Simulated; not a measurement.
# Cd3Au3Nd3, r2SCAN: a self-consistent calculation at fixed positions

Program: an electronic-structure code (development build), plane waves with its own PAW datasets. The cell is a known structure type with other elements put in, then strained and with its atoms displaced. It was generated, and needn't be a real material.

## Input

Lengths are in Å, energies in eV and positions fractional. Keys for the starting density, mixing and convergence are left out.

```yaml
crystal:
  lattice:
    - [3.857437, 6.716238, 0.088045]
    - [-3.95725, 6.773865, 0.005461]
    - [0.043687, 0.028558, 4.093469]
  atoms:
    - { symbol: Cd, position: [0.822048, 0.18656, 0.445295] }
    - { symbol: Cd, position: [0.227857, 0.004021, 0.513263] }
    - { symbol: Cd, position: [0.980536, 0.754454, 0.570709] }
    - { symbol: Au, position: [0.994689, 0.977502, 0.016838] }
    - { symbol: Nd, position: [0.436953, 0.569223, 0.972098] }
    - { symbol: Nd, position: [0.612638, 0.985129, 0.985505] }
    - { symbol: Nd, position: [0.976999, 0.429699, 0.044059] }
    - { symbol: Au, position: [0.652705, 0.658134, 0.483004] }
    - { symbol: Au, position: [0.327602, 0.357758, 0.489719] }
kpoints:
  mp_grid: { grid: [3, 3, 5], shift: [0.0, 0.5, 0.5] }
magnetization:
  spin_polarized: false
scf:
  occupations: { method: fermi_dirac }
  lower_state_search: standard
hamiltonian:
  pseudopotentials: { kind: paw }
  xc: r2scan
basis:
  ecutwfc: 500
```

## Result

- Free energy: -86326.3276 eV per cell, -9591.8142 eV per atom (its zero depends on the PAW datasets)
- Energy extrapolated to zero smearing: -86325.7709 eV per cell
- Valence electrons: 159
- k-points at the start of the run: 23
- Spin: not polarised

Electrons near each atom are the smooth valence density's integral over a sphere (radii in Å: Cd 1.40, Au 1.40, Nd 1.40). The spheres may overlap, only waves up to 11 Å⁻¹ are summed, and the values aren't ionic charges.

| Atom | Electrons |
|---|---|
| Cd 1 | 19.11 |
| Cd 2 | 18.81 |
| Cd 3 | 18.95 |
| Au 4 | 18.23 |
| Nd 5 | 11.51 |
| Nd 6 | 11.50 |
| Nd 7 | 11.51 |
| Au 8 | 18.00 |
| Au 9 | 17.89 |

Long-wave Fourier components of the smooth valence density, as its integral over the cell times exp(-iG·r), in electrons:

| h k l | d, Å | Re | Im |
|---|---|---|---|
| 0 1 0 | 6.805 | 13.2 | 5.44 |
| 1 1 0 | 6.744 | 14.7 | 1.69 |
| 1 0 0 | 6.717 | 19.8 | 4.83 |
| 0 0 1 | 4.093 | -33.6 | -1.31 |
| 1 2 0 | 3.922 | 21.5 | -12.4 |
| 1 -1 0 | 3.906 | 28.4 | -2.47 |
| 2 1 0 | 3.872 | 18.5 | 13.0 |
| 1 0 1 | 3.535 | 5.88 | 5.22 |
| 0 1 -1 | 3.525 | 14.0 | 1.00 |
| 1 1 1 | 3.521 | -3.27 | 1.10 |
| 0 1 1 | 3.489 | -9.65 | 2.59 |
| 1 1 -1 | 3.477 | 11.1 | 7.92 |
| 1 0 -1 | 3.456 | -5.64 | 4.64 |
| 0 2 0 | 3.402 | 11.3 | -4.45 |

This state isn't known to be the ground state.
